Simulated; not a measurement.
# Br2O2Pr2, LDA +U: a self-consistent calculation at fixed positions

Program: an electronic-structure code (development build), plane waves with its own PAW datasets. The cell is a known structure type with other elements put in, at an estimated volume. It was generated, and needn't be a real material.

## Input

Lengths are in Å, energies in eV and positions fractional. Keys for the starting density, mixing and convergence are left out.

```yaml
crystal:
  lattice:
    - [4.010053, 0.0, 0.0]
    - [0.0, 4.010053, 0.0]
    - [0.0, 0.0, 8.034337]
  atoms:
    - { symbol: Br, position: [0.5, 0.0, 0.655] }
    - { symbol: Br, position: [0.0, 0.5, 0.345] }
    - { symbol: O, position: [0.0, 0.0, 0.0] }
    - { symbol: O, position: [0.5, 0.5, 0.0] }
    - { symbol: Pr, position: [0.5, 0.0, 0.1464] }
    - { symbol: Pr, position: [0.0, 0.5, 0.8536] }
kpoints:
  mp_grid: { grid: [5, 5, 3], shift: [0.0, 0.0, 0.5] }
magnetization:
  spin_polarized: true
scf:
  occupations: { method: fermi_dirac, width: 0.1332 }
hamiltonian:
  pseudopotentials: { kind: paw }
  xc: lda
  hubbard:
    projectors: all-electron-ortho-atomic
    sites: [{ species: Pr, l: f, u_eff: 3.18 }]
    double_counting: amf
basis:
  ecutwfc: 420
```

## Result

- Free energy: -20018.2904 eV per cell, -3336.3817 eV per atom (its zero depends on the PAW datasets)
- Energy extrapolated to zero smearing: -20018.2902 eV per cell
- Valence electrons: 52
- k-points at the start of the run: 38 (the crystal's symmetry wasn't imposed)
- Spin: collinear, with every site's spin moment under 0.01 μB

Electrons near each atom are the smooth valence density's integral over a sphere (radii in Å: Br 1.40, O 0.95, Pr 1.40). The spheres may overlap, only waves up to 11 Å⁻¹ are summed, and the values aren't ionic charges.

| Atom | Electrons |
|---|---|
| Br 1 | 6.07 |
| Br 2 | 6.07 |
| O 3 | 5.70 |
| O 4 | 5.70 |
| Pr 5 | 10.49 |
| Pr 6 | 10.49 |

Long-wave Fourier components of the smooth valence density, as its integral over the cell times exp(-iG·r), in electrons:

| h k l | d, Å | Re | Im |
|---|---|---|---|
| 0 0 1 | 8.034 | 18.3 | 0.00 |
| 0 0 2 | 4.017 | 3.18 | 0.00 |
| 0 1 1 | 3.588 | 0.00 | -4.76 |
| 0 1 -1 | 3.588 | 0.00 | 4.76 |
| 1 0 1 | 3.588 | 0.00 | 4.76 |
| 1 0 -1 | 3.588 | 0.00 | -4.76 |
| 0 1 2 | 2.838 | 0.00 | -14.9 |
| 0 1 -2 | 2.838 | 0.00 | 14.9 |
| 1 0 2 | 2.838 | 0.00 | 14.9 |
| 1 0 -2 | 2.838 | 0.00 | -14.9 |
| 1 1 0 | 2.836 | -6.77 | 0.00 |
| 1 -1 0 | 2.836 | -6.77 | 0.00 |
| 0 0 3 | 2.678 | 3.79 | 0.00 |
| 1 1 1 | 2.674 | 5.06 | 0.00 |

This state isn't known to be the ground state. An open f shell has many self-consistent states, and a run often ends in a higher one.
